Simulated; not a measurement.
# Cd, a composed functional: a self-consistent calculation at fixed positions

Program: an electronic-structure code (development build), plane waves with its own PAW datasets. The cell is a known structure type with other elements put in, then strained and with its atoms displaced. It was generated, and needn't be a real material.

## Input

Lengths are in Å, energies in eV and positions fractional. Keys for the starting density, mixing and convergence are left out.

```yaml
crystal:
  lattice:
    - [1.621396, 0.949988, 2.087352]
    - [-1.600046, 0.931032, 2.079295]
    - [-0.005742, -1.910942, 2.096706]
  atoms:
    - { symbol: Cd, position: [0.954953, 0.021205, 0.008873] }
kpoints:
  mp_grid: { grid: [7, 7, 7], shift: [0.5, 0.0, 0.0] }
magnetization:
  spin_polarized: false
scf:
  occupations: { method: fermi_dirac }
  lower_state_search: "off"
hamiltonian:
  pseudopotentials: { kind: paw }
  xc: { exchange: { slater: 0.16, b88: 0.84 }, correlation: pbe }
basis:
  ecutwfc: 420
```

## Result

- Free energy: -8239.5469 eV per cell, -8239.5469 eV per atom (its zero depends on the PAW datasets)
- Energy extrapolated to zero smearing: -8239.5420 eV per cell
- Valence electrons: 20
- k-points at the start of the run: 172
- Spin: not polarised

Electrons near each atom are the smooth valence density's integral over a sphere (radii in Å: Cd 1.40). The spheres may overlap, only waves up to 11 Å⁻¹ are summed, and the values aren't ionic charges.

| Atom | Electrons |
|---|---|
| Cd 1 | 18.91 |

Long-wave Fourier components of the smooth valence density, as its integral over the cell times exp(-iG·r), in electrons:

| h k l | d, Å | Re | Im |
|---|---|---|---|
| 0 0 1 | 2.604 | 12.1 | -0.67 |
| 1 0 0 | 2.570 | 11.5 | 3.33 |
| 0 1 0 | 2.541 | 11.7 | -1.57 |
| 1 1 0 | 2.098 | 9.63 | 1.45 |
| 0 1 1 | 2.095 | 9.55 | -1.83 |
| 1 0 1 | 2.093 | 9.46 | 2.19 |
| 1 1 1 | 2.088 | 9.62 | 0.91 |
| 1 0 -1 | 1.645 | 6.56 | 2.31 |
| 0 1 -1 | 1.629 | 6.80 | -0.53 |
| 1 -1 0 | 1.611 | 6.12 | 2.71 |
| 1 1 -1 | 1.387 | 4.83 | 1.01 |
| 1 1 2 | 1.378 | 4.88 | 0.19 |
| 1 -1 -1 | 1.375 | 4.31 | 2.20 |
| 2 1 1 | 1.369 | 4.47 | 1.77 |

This state isn't known to be the ground state.
